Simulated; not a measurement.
# S6PdLa2, PBEsol with spin-orbit coupling: a self-consistent calculation at fixed positions

Program: an electronic-structure code (development build), plane waves with its own PAW datasets. The cell is a known structure type with other elements put in, at an estimated volume. It was generated, and needn't be a real material.

## Input

Lengths are in Å, energies in eV and positions fractional. Keys for the starting density, mixing and convergence are left out.

```yaml
crystal:
  lattice:
    - [0.0, 3.422642, 0.0]
    - [6.164835, -1.711321, 0.0]
    - [-1.645023, 1.711321, -9.39987]
  atoms:
    - { symbol: S, position: [0.01129, 0.78154, 0.75896] }
    - { symbol: S, position: [0.98871, 0.21846, 0.24104] }
    - { symbol: Pd, position: [0.0, 0.0, 0.0] }
    - { symbol: S, position: [0.78096, 0.68914, 0.12722] }
    - { symbol: S, position: [0.21904, 0.31086, 0.87278] }
    - { symbol: La, position: [0.31514, 0.92395, 0.29367] }
    - { symbol: La, position: [0.68486, 0.07605, 0.70633] }
    - { symbol: S, position: [0.34127, 0.22245, 0.53991] }
    - { symbol: S, position: [0.65873, 0.77755, 0.46009] }
kpoints:
  mp_grid: { grid: [6, 3, 2], shift: [0.0, 0.0, 0.5] }
magnetization:
  noncollinear: true
  spin_orbit: true
scf:
  occupations: { method: gaussian, width: 0.1425 }
hamiltonian:
  pseudopotentials: { kind: paw_fr }
  xc: pbesol
basis:
  ecutwfc: 420
```

## Result

- Free energy: -24555.1684 eV per cell, -2728.3520 eV per atom (its zero depends on the PAW datasets)
- Energy extrapolated to zero smearing: -24555.1274 eV per cell
- Valence electrons: 76
- k-points at the start of the run: 18
- Spin: spinor wavefunctions, with every site's spin moment under 0.01 μB

Electrons near each atom are the smooth valence density's integral over a sphere (radii in Å: S 1.32, Pd 1.40, La 1.40). The spheres may overlap, only waves up to 11 Å⁻¹ are summed, and the values aren't ionic charges.

| Atom | Electrons |
|---|---|
| S 1 | 5.28 |
| S 2 | 5.28 |
| Pd 3 | 17.26 |
| S 4 | 5.29 |
| S 5 | 5.29 |
| La 6 | 8.70 |
| La 7 | 8.70 |
| S 8 | 5.32 |
| S 9 | 5.32 |

Long-wave Fourier components of the smooth valence density, as its integral over the cell times exp(-iG·r), in electrons:

| h k l | d, Å | Re | Im |
|---|---|---|---|
| 0 0 1 | 9.400 | 9.42 | 0.00 |
| 0 1 0 | 6.072 | 30.7 | 0.00 |
| 0 1 -1 | 5.556 | 1.51 | 0.00 |
| 0 1 1 | 4.742 | 13.5 | 0.00 |
| 0 0 2 | 4.700 | 1.61 | 0.00 |
| 0 1 -2 | 4.072 | 4.68 | 0.00 |
| 0 1 2 | 3.441 | 4.59 | 0.00 |
| 1 0 0 | 3.271 | 12.4 | 0.00 |
| 1 -1 1 | 3.271 | 12.4 | 0.00 |
| 1 0 1 | 3.219 | 15.0 | 0.00 |
| 1 -1 0 | 3.219 | 15.0 | 0.00 |
| 0 0 3 | 3.133 | 9.26 | 0.00 |
| 0 2 -1 | 3.047 | 9.80 | 0.00 |
| 0 2 0 | 3.036 | 2.84 | 0.00 |

This state isn't known to be the ground state.
